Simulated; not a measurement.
# S8Lu4Cd2, r2SCAN: a self-consistent calculation at fixed positions

Program: an electronic-structure code (development build), plane waves with its own PAW datasets. The cell is disordered. It was generated, and needn't be a real material.

## Input

Lengths are in Å, energies in eV and positions fractional. Keys for the starting density, mixing and convergence are left out.

```yaml
crystal:
  lattice:
    - [6.498555, 0.442177, -0.668532]
    - [-0.384657, 5.502944, 0.477572]
    - [-0.079161, -1.20504, 9.234678]
  atoms:
    - { symbol: S, position: [0.264725, 0.926156, 0.906426] }
    - { symbol: S, position: [0.555743, 0.058444, 0.205993] }
    - { symbol: S, position: [0.957323, 0.180892, 0.860944] }
    - { symbol: S, position: [0.855306, 0.811533, 0.288236] }
    - { symbol: S, position: [0.64108, 0.974264, 0.918922] }
    - { symbol: S, position: [0.979009, 0.889989, 0.054573] }
    - { symbol: S, position: [0.505402, 0.023055, 0.463094] }
    - { symbol: S, position: [0.261989, 0.800926, 0.591222] }
    - { symbol: Lu, position: [0.369603, 0.32019, 0.714619] }
    - { symbol: Lu, position: [0.672138, 0.482621, 0.043092] }
    - { symbol: Lu, position: [0.898444, 0.670493, 0.739548] }
    - { symbol: Lu, position: [0.284835, 0.642222, 0.261886] }
    - { symbol: Cd, position: [0.712065, 0.435889, 0.425166] }
    - { symbol: Cd, position: [0.104809, 0.175661, 0.40644] }
kpoints:
  mp_grid: { grid: [3, 3, 2], shift: [0.5, 0.5, 0.5] }
magnetization:
  spin_polarized: false
scf:
  occupations: { method: fermi_dirac, width: 0.1296 }
  lower_state_search: "off"
hamiltonian:
  pseudopotentials: { kind: paw }
  xc: r2scan
basis:
  ecutwfc: 500
```

## Result

- Free energy: -82760.5829 eV per cell, -5911.4702 eV per atom (its zero depends on the PAW datasets)
- Energy extrapolated to zero smearing: -82760.3959 eV per cell
- Valence electrons: 188
- k-points at the start of the run: 9
- Spin: not polarised

Electrons near each atom are the smooth valence density's integral over a sphere (radii in Å: S 1.32, Lu 1.40, Cd 1.40). The spheres may overlap, only waves up to 11 Å⁻¹ are summed, and the values aren't ionic charges.

| Atom | Electrons |
|---|---|
| S 1 | 5.25 |
| S 2 | 5.21 |
| S 3 | 5.29 |
| S 4 | 5.30 |
| S 5 | 5.33 |
| S 6 | 5.34 |
| S 7 | 5.26 |
| S 8 | 5.27 |
| Lu 9 | 22.60 |
| Lu 10 | 22.66 |
| Lu 11 | 22.62 |
| Lu 12 | 22.62 |
| Cd 13 | 18.72 |
| Cd 14 | 18.73 |

Long-wave Fourier components of the smooth valence density, as its integral over the cell times exp(-iG·r), in electrons:

| h k l | d, Å | Re | Im |
|---|---|---|---|
| 0 0 1 | 9.239 | -10.2 | -3.17 |
| 1 0 0 | 6.501 | -3.55 | 3.06 |
| 1 0 -1 | 5.642 | -4.10 | 13.4 |
| 0 1 0 | 5.531 | -36.4 | -0.42 |
| 1 0 1 | 5.042 | -11.9 | 26.7 |
| 0 1 -1 | 4.841 | -9.18 | 14.5 |
| 0 1 1 | 4.656 | 4.74 | 17.3 |
| 0 0 2 | 4.619 | -21.0 | 16.4 |
| 1 -1 0 | 4.246 | 20.5 | -38.7 |
| 1 1 0 | 4.180 | 8.79 | -5.53 |
| 1 0 -2 | 3.997 | -5.97 | 18.7 |
| 1 1 -1 | 3.976 | 34.5 | 43.7 |
| 1 -1 -1 | 3.924 | -29.0 | -26.5 |
| 1 -1 1 | 3.795 | 26.8 | 14.4 |

This state isn't known to be the ground state.
